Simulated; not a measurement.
# Se8Lu4Ag2, r2SCAN: a self-consistent calculation at fixed positions

Program: an electronic-structure code (development build), plane waves with its own PAW datasets. The cell is a known structure type with other elements put in, then strained and with its atoms displaced. It was generated, and needn't be a real material.

## Input

Lengths are in Å, energies in eV and positions fractional. Keys for the starting density, mixing and convergence are left out.

```yaml
crystal:
  lattice:
    - [0.17641, 5.712565, 5.875107]
    - [5.834878, -0.022433, 6.073951]
    - [5.70951, 5.786041, 0.102935]
  atoms:
    - { symbol: Se, position: [0.3517, 0.411886, 0.402169] }
    - { symbol: Se, position: [0.371673, 0.876633, 0.861645] }
    - { symbol: Se, position: [0.400356, 0.337714, 0.866424] }
    - { symbol: Se, position: [0.87084, 0.378058, 0.864435] }
    - { symbol: Se, position: [0.887423, 0.386616, 0.374182] }
    - { symbol: Se, position: [0.863615, 0.879537, 0.847114] }
    - { symbol: Se, position: [0.372712, 0.896144, 0.350995] }
    - { symbol: Se, position: [0.835257, 0.84814, 0.379061] }
    - { symbol: Lu, position: [0.611782, 0.600938, 0.616957] }
    - { symbol: Lu, position: [0.12814, 0.592015, 0.649775] }
    - { symbol: Lu, position: [0.605681, 0.646649, 0.131934] }
    - { symbol: Lu, position: [0.609936, 0.129504, 0.645239] }
    - { symbol: Ag, position: [0.00387, 0.015509, 0.973225] }
    - { symbol: Ag, position: [0.22757, 0.264999, 0.23822] }
kpoints:
  mp_grid: { grid: [3, 3, 3], shift: [0.5, 0.0, 0.0] }
magnetization:
  spin_polarized: false
scf:
  occupations: { method: fermi_dirac, width: 0.0276 }
  lower_state_search: "off"
hamiltonian:
  pseudopotentials: { kind: paw }
  xc: r2scan
basis:
  ecutwfc: 500
```

## Result

- Free energy: -118024.7854 eV per cell, -8430.3418 eV per atom (its zero depends on the PAW datasets)
- Energy extrapolated to zero smearing: -118024.7775 eV per cell
- Valence electrons: 266
- k-points at the start of the run: 14
- Spin: not polarised

Electrons near each atom are the smooth valence density's integral over a sphere (radii in Å: Se 1.40, Lu 1.40, Ag 1.40). The spheres may overlap, only waves up to 11 Å⁻¹ are summed, and the values aren't ionic charges.

| Atom | Electrons |
|---|---|
| Se 1 | 15.21 |
| Se 2 | 15.12 |
| Se 3 | 15.33 |
| Se 4 | 15.10 |
| Se 5 | 15.33 |
| Se 6 | 15.16 |
| Se 7 | 15.09 |
| Se 8 | 14.94 |
| Lu 9 | 22.79 |
| Lu 10 | 22.88 |
| Lu 11 | 22.72 |
| Lu 12 | 22.89 |
| Ag 13 | 18.09 |
| Ag 14 | 18.27 |

Long-wave Fourier components of the smooth valence density, as its integral over the cell times exp(-iG·r), in electrons:

| h k l | d, Å | Re | Im |
|---|---|---|---|
| 0 1 0 | 6.811 | -20.3 | 9.72 |
| 1 1 1 | 6.780 | -23.4 | -7.32 |
| 0 0 1 | 6.620 | -14.7 | 24.6 |
| 1 0 0 | 6.510 | -19.7 | 11.5 |
| 1 1 0 | 5.916 | -10.8 | -3.74 |
| 1 0 1 | 5.760 | -0.16 | -1.47 |
| 0 1 1 | 5.678 | 23.3 | 0.76 |
| 1 2 1 | 4.208 | 29.8 | 7.93 |
| 0 1 -1 | 4.162 | 28.8 | -3.28 |
| 2 1 1 | 4.093 | 29.0 | 7.07 |
| 1 1 2 | 4.063 | 32.5 | -6.57 |
| 1 -1 0 | 4.024 | 27.4 | 9.59 |
| 1 0 -1 | 3.994 | 29.4 | -1.24 |
| 1 2 0 | 3.612 | 38.1 | 30.2 |

This state isn't known to be the ground state.
